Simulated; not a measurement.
# Ru2Zr2O8, a composed functional: a self-consistent calculation at fixed positions

Program: an electronic-structure code (development build), plane waves with its own PAW datasets. The cell is a known structure type with other elements put in, at an estimated volume. It was generated, and needn't be a real material.

## Input

Lengths are in Å, energies in eV and positions fractional. Keys for the starting density, mixing and convergence are left out.

```yaml
crystal:
  lattice:
    - [-3.27529999, 3.27529999, 2.95894177]
    - [3.27529999, -3.27529999, 2.95894177]
    - [3.27529999, 3.27529999, -2.95894177]
  atoms:
    - { symbol: Ru, position: [0.375, 0.625, 0.75] }
    - { symbol: Ru, position: [0.625, 0.375, 0.25] }
    - { symbol: Zr, position: [0.875, 0.125, 0.75] }
    - { symbol: Zr, position: [0.125, 0.875, 0.25] }
    - { symbol: O, position: [0.2627, 0.1963, 0.0664] }
    - { symbol: O, position: [0.1963, 0.6299, 0.9336] }
    - { symbol: O, position: [0.6299, 0.1963, 0.4336] }
    - { symbol: O, position: [0.1963, 0.2627, 0.5664] }
    - { symbol: O, position: [0.7373, 0.8037, 0.9336] }
    - { symbol: O, position: [0.8037, 0.7373, 0.4336] }
    - { symbol: O, position: [0.3701, 0.8037, 0.5664] }
    - { symbol: O, position: [0.8037, 0.3701, 0.0664] }
kpoints:
  mp_grid: { grid: [4, 4, 4], shift: [0.0, 0.0, 0.0] }
magnetization:
  spin_polarized: false
scf:
  occupations: { method: fermi_dirac, width: 0.077 }
  lower_state_search: "off"
hamiltonian:
  pseudopotentials: { kind: paw }
  xc: { exchange: { rpbe: 0.67, slater: 0.33 }, correlation: pbesol }
basis:
  ecutwfc: 420
```

## Result

- Free energy: -24459.3285 eV per cell, -2038.2774 eV per atom (its zero depends on the PAW datasets)
- Energy extrapolated to zero smearing: -24459.3045 eV per cell
- Valence electrons: 104
- k-points at the start of the run: 13
- Spin: not polarised

Electrons near each atom are the smooth valence density's integral over a sphere (radii in Å: Ru 1.40, Zr 1.40, O 0.95). The spheres may overlap, only waves up to 11 Å⁻¹ are summed, and the values aren't ionic charges.

| Atom | Electrons |
|---|---|
| Ru 1 | 19.46 |
| Ru 2 | 19.46 |
| Zr 3 | 10.46 |
| Zr 4 | 10.46 |
| O 5 | 6.09 |
| O 6 | 6.09 |
| O 7 | 6.09 |
| O 8 | 6.09 |
| O 9 | 6.09 |
| O 10 | 6.09 |
| O 11 | 6.09 |
| O 12 | 6.09 |

Long-wave Fourier components of the smooth valence density, as its integral over the cell times exp(-iG·r), in electrons:

| h k l | d, Å | Re | Im |
|---|---|---|---|
| 1 0 -1 | 4.391 | -6.65 | 0.00 |
| 0 1 0 | 4.391 | -6.65 | 0.00 |
| 0 1 -1 | 4.391 | 6.65 | 0.00 |
| 1 0 0 | 4.391 | -6.65 | 0.00 |
| 1 -1 1 | 3.275 | -39.4 | 0.00 |
| 1 -1 -1 | 3.275 | 39.4 | 0.00 |
| 0 1 1 | 2.625 | -14.7 | 0.00 |
| 0 1 -2 | 2.625 | 14.7 | 0.00 |
| 1 0 1 | 2.625 | 14.7 | 0.00 |
| 1 0 -2 | 2.625 | 14.7 | 0.00 |
| 1 -2 0 | 2.625 | 14.7 | 0.00 |
| 1 -2 1 | 2.625 | 14.7 | 0.00 |
| 2 -1 0 | 2.625 | 14.7 | 0.00 |
| 2 -1 -1 | 2.625 | -14.7 | 0.00 |

This state isn't known to be the ground state.
